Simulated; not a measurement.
# Re2O12Sr4Zn2, PBE: a self-consistent calculation at fixed positions

Program: an electronic-structure code (development build), plane waves with its own PAW datasets. The cell is disordered. It was generated, and needn't be a real material.

## Input

Lengths are in Å, energies in eV and positions fractional. Keys for the starting density, mixing and convergence are left out.

```yaml
crystal:
  lattice:
    - [6.933069, -0.059426, -0.048573]
    - [-0.775503, 6.173964, -1.214081]
    - [1.348796, 0.407656, 6.250467]
  atoms:
    - { symbol: Re, position: [0.276767, 0.522225, 0.509747] }
    - { symbol: Re, position: [0.188487, 0.094598, 0.358314] }
    - { symbol: O, position: [0.715606, 0.031541, 0.754762] }
    - { symbol: O, position: [0.538248, 0.391601, 0.052592] }
    - { symbol: O, position: [0.920673, 0.62194, 0.263421] }
    - { symbol: O, position: [0.96186, 0.526242, 0.495683] }
    - { symbol: O, position: [0.383132, 0.049439, 0.863274] }
    - { symbol: O, position: [0.758408, 0.436302, 0.396868] }
    - { symbol: O, position: [0.680036, 0.556267, 0.213214] }
    - { symbol: O, position: [0.069775, 0.781971, 0.482117] }
    - { symbol: O, position: [0.760037, 0.41505, 0.879321] }
    - { symbol: O, position: [0.199199, 0.679535, 0.236836] }
    - { symbol: O, position: [0.304116, 0.442707, 0.160928] }
    - { symbol: O, position: [0.799809, 0.126864, 0.514464] }
    - { symbol: Sr, position: [0.987971, 0.758448, 0.887756] }
    - { symbol: Sr, position: [0.506671, 0.692387, 0.858907] }
    - { symbol: Sr, position: [0.104396, 0.274388, 0.886853] }
    - { symbol: Sr, position: [0.672766, 0.095817, 0.171424] }
    - { symbol: Zn, position: [0.425359, 0.916001, 0.532212] }
    - { symbol: Zn, position: [0.526996, 0.289862, 0.598566] }
kpoints:
  mp_grid: { grid: [3, 3, 3], shift: [0.0, 0.0, 0.0] }
magnetization:
  spin_polarized: false
scf:
  occupations: { method: fermi_dirac, width: 0.0665 }
  lower_state_search: "off"
hamiltonian:
  pseudopotentials: { kind: paw }
  xc: pbe
basis:
  ecutwfc: 420
```

## Result

- Free energy: -49322.5989 eV per cell, -2466.1299 eV per atom (its zero depends on the PAW datasets)
- Energy extrapolated to zero smearing: -49322.5165 eV per cell
- Valence electrons: 166
- k-points at the start of the run: 14
- Spin: not polarised

Electrons near each atom are the smooth valence density's integral over a sphere (radii in Å: Re 1.40, O 0.95, Sr 1.40, Zn 1.40). The spheres may overlap, only waves up to 11 Å⁻¹ are summed, and the values aren't ionic charges.

| Atom | Electrons |
|---|---|
| Re 1 | 13.54 |
| Re 2 | 13.23 |
| O 3 | 5.46 |
| O 4 | 5.50 |
| O 5 | 5.48 |
| O 6 | 5.52 |
| O 7 | 5.52 |
| O 8 | 5.54 |
| O 9 | 5.44 |
| O 10 | 5.55 |
| O 11 | 5.52 |
| O 12 | 5.49 |
| O 13 | 5.57 |
| O 14 | 5.42 |
| Sr 15 | 8.15 |
| Sr 16 | 8.24 |
| Sr 17 | 8.18 |
| Sr 18 | 8.18 |
| Zn 19 | 11.49 |
| Zn 20 | 11.47 |

Long-wave Fourier components of the smooth valence density, as its integral over the cell times exp(-iG·r), in electrons:

| h k l | d, Å | Re | Im |
|---|---|---|---|
| 1 0 0 | 6.754 | -10.9 | -9.29 |
| 0 1 0 | 6.235 | -13.2 | -7.71 |
| 0 0 1 | 6.222 | -23.1 | -3.73 |
| 1 0 1 | 5.074 | -6.06 | 3.18 |
| 1 -1 0 | 4.833 | -13.8 | -15.2 |
| 0 1 -1 | 4.716 | -6.07 | -9.69 |
| 1 1 0 | 4.365 | 2.99 | 9.36 |
| 1 -1 1 | 4.339 | 6.67 | -1.60 |
| 1 0 -1 | 4.201 | 4.20 | 23.6 |
| 0 1 1 | 4.147 | -0.82 | 10.5 |
| 1 1 1 | 3.627 | -3.28 | -7.08 |
| 1 1 -1 | 3.522 | -0.20 | -2.49 |
| 1 -1 -1 | 3.447 | 22.8 | 6.96 |
| 2 0 0 | 3.377 | -6.22 | -4.26 |

This state isn't known to be the ground state.
